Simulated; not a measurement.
# Sc4Pt6Si4, PBE: a self-consistent calculation at fixed positions

Program: an electronic-structure code (development build), plane waves with its own PAW datasets. The cell matches entry 1563572 of the Crystallography Open Database, at 1.049 times its volume per atom.

## Input

Lengths are in Å, energies in eV and positions fractional. Keys for the starting density, mixing and convergence are left out.

```yaml
crystal:
  lattice:
    - [6.451209, 0.0, 0.0]
    - [0.0, 8.820316, 0.0]
    - [0.0, 0.0, 4.097444]
  atoms:
    - { symbol: Sc, position: [0.391, 0.16984, 0.0] }
    - { symbol: Sc, position: [0.609, 0.83016, 0.0] }
    - { symbol: Sc, position: [0.891, 0.33016, 0.0] }
    - { symbol: Sc, position: [0.109, 0.66984, 0.0] }
    - { symbol: Pt, position: [0.19141, 0.41333, 0.5] }
    - { symbol: Pt, position: [0.80859, 0.58667, 0.5] }
    - { symbol: Pt, position: [0.69141, 0.08667, 0.5] }
    - { symbol: Pt, position: [0.30859, 0.91333, 0.5] }
    - { symbol: Pt, position: [0.0, 0.0, 0.0] }
    - { symbol: Pt, position: [0.5, 0.5, 0.0] }
    - { symbol: Si, position: [0.0753, 0.1501, 0.5] }
    - { symbol: Si, position: [0.9247, 0.8499, 0.5] }
    - { symbol: Si, position: [0.5753, 0.3499, 0.5] }
    - { symbol: Si, position: [0.4247, 0.6501, 0.5] }
kpoints:
  mp_grid: { grid: [3, 2, 5], shift: [0.0, 0.5, 0.5] }
magnetization:
  spin_polarized: false
scf:
  occupations: { method: fermi_dirac }
  lower_state_search: "off"
hamiltonian:
  pseudopotentials: { kind: paw }
  xc: pbe
basis:
  ecutwfc: 420
```

## Result

- Free energy: -86241.2441 eV per cell, -6160.0889 eV per atom (its zero depends on the PAW datasets)
- Energy extrapolated to zero smearing: -86241.1899 eV per cell
- Valence electrons: 168
- k-points at the start of the run: 6
- Spin: not polarised

Electrons near each atom are the smooth valence density's integral over a sphere (radii in Å: Sc 1.40, Pt 1.40, Si 1.40). The spheres may overlap, only waves up to 11 Å⁻¹ are summed, and the values aren't ionic charges.

| Atom | Electrons |
|---|---|
| Sc 1 | 9.53 |
| Sc 2 | 9.53 |
| Sc 3 | 9.53 |
| Sc 4 | 9.53 |
| Pt 5 | 17.10 |
| Pt 6 | 17.10 |
| Pt 7 | 17.10 |
| Pt 8 | 17.10 |
| Pt 9 | 17.22 |
| Pt 10 | 17.22 |
| Si 11 | 3.82 |
| Si 12 | 3.82 |
| Si 13 | 3.82 |
| Si 14 | 3.82 |

Long-wave Fourier components of the smooth valence density, as its integral over the cell times exp(-iG·r), in electrons:

| h k l | d, Å | Re | Im |
|---|---|---|---|
| 1 1 0 | 5.207 | 3.76 | 0.00 |
| 1 -1 0 | 5.207 | 3.76 | 0.00 |
| 0 2 0 | 4.410 | 34.0 | 0.00 |
| 0 0 1 | 4.097 | -3.79 | 0.00 |
| 1 2 0 | 3.641 | 23.4 | 0.00 |
| 1 -2 0 | 3.641 | -23.4 | 0.00 |
| 2 0 0 | 3.226 | -2.75 | 0.00 |
| 1 1 1 | 3.220 | 24.8 | 0.00 |
| 1 1 -1 | 3.220 | 24.8 | 0.00 |
| 1 -1 1 | 3.220 | 24.8 | 0.00 |
| 1 -1 -1 | 3.220 | 24.8 | 0.00 |
| 2 1 0 | 3.029 | 3.53 | 0.00 |
| 2 -1 0 | 3.029 | -3.53 | 0.00 |
| 0 2 1 | 3.002 | -10.4 | 0.00 |

This state isn't known to be the ground state.
